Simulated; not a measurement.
# Ni5Th, r2SCAN with spin-orbit coupling: a self-consistent calculation at fixed positions

Program: an electronic-structure code (development build), plane waves with its own PAW datasets. The cell is a known structure type with other elements put in, then strained and with its atoms displaced. It was generated, and needn't be a real material.

## Input

Lengths are in Å, energies in eV and positions fractional. Keys for the starting density, mixing and convergence are left out.

```yaml
crystal:
  lattice:
    - [4.937894, -0.01032, 0.004935]
    - [-2.477884, 4.302191, -0.00508]
    - [0.004058, -0.00248, 4.042174]
  atoms:
    - { symbol: Ni, position: [0.465351, 0.015827, 0.489209] }
    - { symbol: Ni, position: [0.503795, 0.481071, 0.481094] }
    - { symbol: Ni, position: [0.972311, 0.468848, 0.491498] }
    - { symbol: Ni, position: [0.369069, 0.713899, 0.963385] }
    - { symbol: Ni, position: [0.67341, 0.389925, 0.988823] }
    - { symbol: Th, position: [0.001989, 0.024857, 0.019256] }
kpoints:
  mp_grid: { grid: [4, 4, 5], shift: [0.5, 0.0, 0.5] }
magnetization:
  noncollinear: true
  spin_orbit: true
scf:
  occupations: { method: fermi_dirac }
hamiltonian:
  pseudopotentials: { kind: paw_fr }
  xc: r2scan
basis:
  ecutwfc: 500
```

## Result

- Free energy: -42433.7703 eV per cell, -7072.2950 eV per atom (its zero depends on the PAW datasets)
- Energy extrapolated to zero smearing: -42433.6664 eV per cell
- Valence electrons: 102
- k-points at the start of the run: 40
- Spin: spinor wavefunctions, with every site's spin moment under 0.01 μB

Electrons near each atom are the smooth valence density's integral over a sphere (radii in Å: Ni 1.38, Th 1.40). The spheres may overlap, only waves up to 11 Å⁻¹ are summed, and the values aren't ionic charges.

| Atom | Electrons |
|---|---|
| Ni 1 | 17.92 |
| Ni 2 | 18.01 |
| Ni 3 | 17.84 |
| Ni 4 | 17.84 |
| Ni 5 | 18.00 |
| Th 6 | 8.56 |

Long-wave Fourier components of the smooth valence density, as the integral over the cell of the density times exp(-iG·r), in electrons:

| h k l | d, Å | Re | Im |
|---|---|---|---|
| 0 1 0 | 4.297 | -24.2 | -2.22 |
| 1 -1 0 | 4.289 | -20.4 | -8.13 |
| 1 0 0 | 4.274 | -26.7 | 2.00 |
| 0 0 1 | 4.042 | -9.38 | 0.14 |
| 0 1 -1 | 2.946 | 6.31 | 9.74 |
| 1 -1 1 | 2.945 | 4.39 | 1.69 |
| 0 1 1 | 2.942 | 0.49 | 8.78 |
| 1 0 1 | 2.938 | 3.08 | 1.34 |
| 1 -1 -1 | 2.938 | 8.50 | 6.41 |
| 1 0 -1 | 2.935 | 0.32 | 3.74 |
| 1 -2 0 | 2.482 | 12.2 | 8.30 |
| 1 1 0 | 2.473 | 12.7 | -16.0 |
| 2 -1 0 | 2.469 | 12.5 | 8.11 |
| 0 2 0 | 2.148 | 25.3 | 10.3 |

A later search on this cell and these settings reached a state 2.4 meV per atom lower, so the state above isn't the ground state.
